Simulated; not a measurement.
# Ir12Sr, a composed functional: a self-consistent calculation at fixed positions

Program: an electronic-structure code (development build), plane waves with its own PAW datasets. The cell is a known structure type with other elements put in, at an estimated volume. It was generated, and needn't be a real material.

## Input

Lengths are in Å, energies in eV and positions fractional. Keys for the starting density, mixing and convergence are left out.

```yaml
crystal:
  lattice:
    - [0.0, 0.0, 4.915532]
    - [4.435505, -4.435505, 2.457766]
    - [4.435505, 4.435505, -2.457766]
  atoms:
    - { symbol: Ir, position: [0.5, 0.777, 0.777] }
    - { symbol: Ir, position: [0.277, 0.223, 0.777] }
    - { symbol: Ir, position: [0.5, 0.223, 0.223] }
    - { symbol: Ir, position: [0.723, 0.777, 0.223] }
    - { symbol: Sr, position: [0.0, 0.0, 0.0] }
    - { symbol: Ir, position: [0.5, 0.0, 0.5] }
    - { symbol: Ir, position: [0.5, 0.5, 0.0] }
    - { symbol: Ir, position: [0.0, 0.0, 0.5] }
    - { symbol: Ir, position: [0.0, 0.5, 0.0] }
    - { symbol: Ir, position: [0.0, 0.361, 0.361] }
    - { symbol: Ir, position: [0.361, 0.639, 0.361] }
    - { symbol: Ir, position: [0.0, 0.639, 0.639] }
    - { symbol: Ir, position: [0.639, 0.361, 0.639] }
kpoints:
  mp_grid: { grid: [4, 3, 3], shift: [0.5, 0.0, 0.0] }
magnetization:
  spin_polarized: false
scf:
  occupations: { method: gaussian, width: 0.0524 }
  lower_state_search: "off"
hamiltonian:
  pseudopotentials: { kind: paw }
  xc: { exchange: slater, correlation: pbe }
basis:
  ecutwfc: 420
```

## Result

- Free energy: -142284.5842 eV per cell, -10944.9680 eV per atom (its zero depends on the PAW datasets)
- Energy extrapolated to zero smearing: -142284.5697 eV per cell
- Valence electrons: 214
- k-points at the start of the run: 12
- Spin: not polarised

Electrons near each atom are the smooth valence density's integral over a sphere (radii in Å: Ir 1.40, Sr 1.40). The spheres may overlap, only waves up to 11 Å⁻¹ are summed, and the values aren't ionic charges.

| Atom | Electrons |
|---|---|
| Ir 1 | 16.31 |
| Ir 2 | 16.31 |
| Ir 3 | 16.31 |
| Ir 4 | 16.31 |
| Sr 5 | 8.26 |
| Ir 6 | 16.61 |
| Ir 7 | 16.61 |
| Ir 8 | 16.60 |
| Ir 9 | 16.60 |
| Ir 10 | 16.15 |
| Ir 11 | 16.15 |
| Ir 12 | 16.15 |
| Ir 13 | 16.15 |

Long-wave Fourier components of the smooth valence density, as its integral over the cell times exp(-iG·r), in electrons:

| h k l | d, Å | Re | Im |
|---|---|---|---|
| 0 0 1 | 6.273 | -19.9 | 0.00 |
| 0 1 0 | 6.273 | -19.9 | 0.00 |
| 0 1 1 | 4.436 | -22.5 | 0.00 |
| 0 1 -1 | 4.436 | -22.4 | 0.00 |
| 1 0 0 | 4.300 | -14.2 | 0.00 |
| 1 0 -1 | 4.300 | -14.2 | 0.00 |
| 1 1 0 | 4.300 | -14.2 | 0.00 |
| 1 1 -1 | 4.300 | -14.2 | 0.00 |
| 1 0 1 | 3.087 | 3.90 | 0.00 |
| 1 0 -2 | 3.087 | 3.90 | 0.00 |
| 1 1 1 | 3.087 | 3.90 | 0.00 |
| 1 1 -2 | 3.087 | 3.89 | 0.00 |
| 1 2 0 | 3.087 | 3.90 | 0.00 |
| 1 2 -1 | 3.087 | 3.89 | 0.00 |

This state isn't known to be the ground state.
